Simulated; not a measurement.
# N2CCl2Sr2, PBE: a self-consistent calculation at fixed positions

Program: an electronic-structure code (development build), plane waves with its own PAW datasets. The cell is strained, with displaced atoms. It was generated, and needn't be a real material. It carries a charge of -1 e.

## Input

Lengths are in Å, energies in eV and positions fractional. Keys for the starting density, mixing and convergence are left out.

```yaml
crystal:
  lattice:
    - [0.018963, 4.310443, 0.013316]
    - [4.818936, -2.133758, -0.032446]
    - [1.030823, -0.018087, -7.179594]
  atoms:
    - { symbol: "N", position: [0.119108, 0.232071, 0.554837], spin: 0.1429 }
    - { symbol: "N", position: [0.886328, 0.768387, 0.443948], spin: 0.1429 }
    - { symbol: C, position: [0.999335, 0.995337, 0.502161], spin: 0.1429 }
    - { symbol: Cl, position: [0.371162, 0.735727, 0.852026], spin: 0.1429 }
    - { symbol: Cl, position: [0.631535, 0.257824, 0.148894], spin: 0.1429 }
    - { symbol: Sr, position: [0.318313, 0.632436, 0.273394], spin: 0.1429 }
    - { symbol: Sr, position: [0.684831, 0.368178, 0.730808], spin: 0.1429 }
kpoints:
  mp_grid: { grid: [5, 4, 3], shift: [0.0, 0.0, 0.5] }
magnetization:
  spin_polarized: true
scf:
  occupations: { method: fermi_dirac, width: 0.0337 }
hamiltonian:
  pseudopotentials: { kind: paw }
  xc: pbe
basis:
  ecutwfc: 420
total_charge: -1.0
```

## Result

- Free energy: -10268.4932 eV per cell, -1466.9276 eV per atom (its zero depends on the PAW datasets)
- Energy extrapolated to zero smearing: -10268.4893 eV per cell
- Valence electrons: 49
- k-points at the start of the run: 31
- Spin: collinear
- Total spin moment of the cell: about 0.9 μB

Electrons near each atom are the smooth valence density's integral over a sphere (radii in Å: N 1.02, C 1.06, Cl 1.28, Sr 1.40). The spheres may overlap, only waves up to 11 Å⁻¹ are summed, and the values aren't ionic charges. The spin moments are the program's own, from other spheres that don't overlap.

| Atom | Electrons | Spin moment, μB |
|---|---|---|
| N 1 | 5.30 | 0.00 |
| N 2 | 5.35 | 0.00 |
| C 3 | 5.19 | 0.03 |
| Cl 4 | 6.29 | 0.03 |
| Cl 5 | 6.29 | 0.03 |
| Sr 6 | 8.11 | 0.06 |
| Sr 7 | 8.10 | 0.06 |

Long-wave Fourier components of the smooth valence density, as the integral over the cell of the density times exp(-iG·r), in electrons:

| h k l | d, Å | Re | Im |
|---|---|---|---|
| 0 0 1 | 7.174 | -7.19 | 0.02 |
| 0 1 0 | 4.776 | -6.06 | 0.09 |
| 0 1 1 | 4.277 | 1.35 | -0.33 |
| 1 0 0 | 3.943 | -2.45 | 0.01 |
| 1 -1 0 | 3.915 | -2.25 | 0.05 |
| 0 1 -1 | 3.730 | -6.61 | 0.00 |
| 0 0 2 | 3.587 | -4.74 | 0.26 |
| 1 0 1 | 3.539 | -13.9 | 0.28 |
| 1 -1 -1 | 3.536 | -14.0 | 0.00 |
| 1 0 -1 | 3.378 | -7.51 | 0.19 |
| 1 -1 1 | 3.345 | -7.45 | 0.21 |
| 0 1 2 | 3.096 | -4.30 | -0.27 |
| 1 -1 -2 | 2.736 | 13.7 | -0.06 |
| 1 0 2 | 2.729 | 13.6 | -0.32 |

This state isn't known to be the ground state.
